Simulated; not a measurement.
# Se6Al4, PBE0: a self-consistent calculation at fixed positions

Program: an electronic-structure code (development build), plane waves with its own PAW datasets. The cell matches entry 2310488 of the Crystallography Open Database, at 0.997 times its volume per atom.

## Input

Lengths are in Å, energies in eV and positions fractional. Keys for the starting density, mixing and convergence are left out.

```yaml
crystal:
  lattice:
    - [0.0, 6.72228, 0.0]
    - [5.833301, -3.36114, 0.0]
    - [3.776683, 0.0, -6.26069]
  atoms:
    - { symbol: Se, position: [0.75, 0.3334, 0.0] }
    - { symbol: Se, position: [0.5834, 0.3334, 0.5] }
    - { symbol: Se, position: [0.0833, 0.0, 0.0] }
    - { symbol: Se, position: [0.9167, 0.0, 0.5] }
    - { symbol: Se, position: [0.4166, 0.6666, 0.0] }
    - { symbol: Se, position: [0.25, 0.6666, 0.5] }
    - { symbol: Al, position: [0.4583, 0.0832, 0.875] }
    - { symbol: Al, position: [0.6249, 0.0832, 0.375] }
    - { symbol: Al, position: [0.125, 0.4166, 0.875] }
    - { symbol: Al, position: [0.2916, 0.4166, 0.375] }
kpoints:
  mp_grid: { grid: [2, 2, 2], shift: [0, 0, 0] }
magnetization:
  spin_polarized: false
scf:
  occupations: { method: fermi_dirac }
hamiltonian:
  pseudopotentials: { kind: paw }
  xc: pbe0
total_charge: 1
basis:
  ecutwfc: 420
```

## Result

The hybrid ran on the mesh above. Its free energy and density were then corrected to a 3×4×3 mesh, by adding the change that a PBE run showed between the two meshes.

- Free energy: -34989.5307 eV per cell, -3498.9531 eV per atom (its zero depends on the PAW datasets)
- Valence electrons: 107
- k-points at the start of the run: 6
- Spin: not polarised

Electrons near each atom are the smooth valence density's integral over a sphere (radii in Å: Se 1.40, Al 1.40). The spheres may overlap, only waves up to 11 Å⁻¹ are summed, and the values aren't ionic charges.

| Atom | Electrons |
|---|---|
| Se 1 | 15.22 |
| Se 2 | 15.22 |
| Se 3 | 14.95 |
| Se 4 | 14.95 |
| Se 5 | 15.22 |
| Se 6 | 15.22 |
| Al 7 | 2.29 |
| Al 8 | 2.29 |
| Al 9 | 2.28 |
| Al 10 | 2.28 |

Long-wave Fourier components of the smooth valence density, as its integral over the cell times exp(-iG·r), in electrons:

| h k l | d, Å | Re | Im |
|---|---|---|---|
| 1 0 0 | 5.577 | -2.02 | -2.10 |
| 1 -1 0 | 5.577 | -2.02 | 2.10 |
| 0 1 0 | 4.995 | -0.01 | -2.98 |
| 1 0 1 | 4.930 | 1.48 | -0.06 |
| 1 -1 -1 | 4.930 | -1.48 | -0.06 |
| 1 0 -1 | 3.672 | -0.07 | -0.70 |
| 1 -1 1 | 3.672 | 0.07 | -0.70 |
| 0 1 2 | 3.626 | 1.57 | 0.01 |
| 1 1 1 | 3.366 | 0.02 | -36.4 |
| 1 -2 -1 | 3.366 | -0.02 | -36.4 |
| 2 -1 0 | 3.361 | 36.5 | 0.00 |
| 1 0 2 | 3.144 | 0.48 | -0.59 |
| 1 -1 -2 | 3.144 | 0.48 | 0.59 |
| 0 0 2 | 3.130 | 67.5 | 2.19 |

This state isn't known to be the ground state.
